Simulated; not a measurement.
# CaSe, PBE: a self-consistent calculation at fixed positions

Program: an electronic-structure code (development build), plane waves with its own PAW datasets. The cell is a known structure type with other elements put in, at an estimated volume. It was generated, and needn't be a real material.

## Input

Lengths are in Å, energies in eV and positions fractional. Keys for the starting density, mixing and convergence are left out.

```yaml
crystal:
  lattice:
    - [0.0, 2.954207, 2.954207]
    - [2.954207, 0.0, 2.954207]
    - [2.954207, 2.954207, 0.0]
  atoms:
    - { symbol: Ca, position: [0.0, 0.0, 0.0] }
    - { symbol: Se, position: [0.5, 0.5, 0.5] }
kpoints:
  mp_grid: { grid: [5, 5, 5], shift: [0.0, 0.0, 0.0] }
magnetization:
  spin_polarized: false
scf:
  occupations: { method: fermi_dirac, width: 0.0233 }
  lower_state_search: "off"
hamiltonian:
  pseudopotentials: { kind: paw }
  xc: pbe
basis:
  ecutwfc: 420
```

## Result

- Free energy: -7289.9943 eV per cell, -3644.9972 eV per atom (its zero depends on the PAW datasets)
- Energy extrapolated to zero smearing: -7289.9943 eV per cell
- Valence electrons: 26
- k-points at the start of the run: 10
- Spin: not polarised

Electrons near each atom are the smooth valence density's integral over a sphere (radii in Å: Ca 1.40, Se 1.40). The spheres may overlap, only waves up to 11 Å⁻¹ are summed, and the values aren't ionic charges.

| Atom | Electrons |
|---|---|
| Ca 1 | 8.47 |
| Se 2 | 15.12 |

Long-wave Fourier components of the smooth valence density, as its integral over the cell times exp(-iG·r), in electrons:

| h k l | d, Å | Re | Im |
|---|---|---|---|
| 0 1 0 | 3.411 | -5.67 | 0.00 |
| 1 0 0 | 3.411 | -5.67 | 0.00 |
| 0 0 1 | 3.411 | -5.67 | 0.00 |
| 1 1 1 | 3.411 | -5.67 | 0.00 |
| 0 1 1 | 2.954 | 16.4 | 0.00 |
| 1 0 1 | 2.954 | 16.4 | 0.00 |
| 1 1 0 | 2.954 | 16.4 | 0.00 |
| 1 -1 0 | 2.089 | 11.9 | 0.00 |
| 0 1 -1 | 2.089 | 11.9 | 0.00 |
| 1 0 -1 | 2.089 | 11.9 | 0.00 |
| 1 2 1 | 2.089 | 11.9 | 0.00 |
| 2 1 1 | 2.089 | 11.9 | 0.00 |
| 1 1 2 | 2.089 | 11.9 | 0.00 |
| 1 -1 1 | 1.782 | -3.85 | 0.00 |

This state isn't known to be the ground state.
